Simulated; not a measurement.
# O2Fe2Cs2, PBE: a self-consistent calculation at fixed positions

Program: an electronic-structure code (development build), plane waves with its own PAW datasets. The cell is a known structure type with other elements put in, then strained and with its atoms displaced. It was generated, and needn't be a real material.

## Input

Lengths are in Å, energies in eV and positions fractional. Keys for the starting density, mixing and convergence are left out.

```yaml
crystal:
  lattice:
    - [5.917539, 0.07641, 0.061139]
    - [2.892462, -4.793801, 0.098344]
    - [-0.052713, 0.067338, -5.058881]
  atoms:
    - { symbol: O, position: [0.871544, 0.246585, 0.760532] }
    - { symbol: O, position: [0.120527, 0.743587, 0.247263] }
    - { symbol: Fe, position: [0.004453, 0.993387, 0.992109] }
    - { symbol: Fe, position: [0.992654, 0.005493, 0.503951] }
    - { symbol: Cs, position: [0.325528, 0.344889, 0.744738] }
    - { symbol: Cs, position: [0.662094, 0.666566, 0.246676] }
kpoints:
  mp_grid: { grid: [4, 4, 4], shift: [0.5, 0.5, 0.5] }
magnetization:
  spin_polarized: true
scf:
  occupations: { method: methfessel_paxton, width: 0.1088 }
hamiltonian:
  pseudopotentials: { kind: paw }
  xc: pbe
basis:
  ecutwfc: 420
```

## Result

- Free energy: -21437.1224 eV per cell, -3572.8537 eV per atom (its zero depends on the PAW datasets)
- Energy extrapolated to zero smearing: -21437.1224 eV per cell
- Valence electrons: 62
- k-points at the start of the run: 32
- Spin: collinear
- Total spin moment of the cell: about 0.0 μB

Electrons near each atom are the smooth valence density's integral over a sphere (radii in Å: O 0.95, Fe 1.40, Cs 1.40). The spheres may overlap, only waves up to 11 Å⁻¹ are summed, and the values aren't ionic charges. The spin moments are the program's own, from other spheres that don't overlap.

| Atom | Electrons | Spin moment, μB |
|---|---|---|
| O 1 | 5.81 | 0.00 |
| O 2 | 5.73 | 0.00 |
| Fe 3 | 16.55 | -2.14 |
| Fe 4 | 16.55 | 2.14 |
| Cs 5 | 6.72 | 0.00 |
| Cs 6 | 6.72 | 0.00 |

Long-wave Fourier components of the smooth valence density, as its integral over the cell times exp(-iG·r), in electrons:

| h k l | d, Å | Re | Im |
|---|---|---|---|
| 1 0 0 | 5.106 | 30.1 | 0.20 |
| 0 0 1 | 5.057 | 0.37 | 1.02 |
| 1 1 0 | 4.984 | 30.0 | 0.78 |
| 0 1 0 | 4.829 | 21.5 | 0.33 |
| 1 1 -1 | 3.608 | 0.49 | -1.64 |
| 1 0 -1 | 3.600 | 0.12 | -1.57 |
| 1 0 1 | 3.586 | 0.48 | 0.47 |
| 0 1 -1 | 3.542 | -16.5 | -0.12 |
| 1 1 1 | 3.494 | 0.33 | 0.96 |
| 0 1 1 | 3.445 | 16.1 | 1.86 |
| 2 1 0 | 2.958 | 37.0 | 1.44 |
| 1 -1 0 | 2.861 | 21.2 | 0.56 |
| 1 2 0 | 2.796 | 20.7 | -0.35 |
| 2 1 -1 | 2.577 | 0.11 | -1.50 |

This state isn't known to be the ground state.
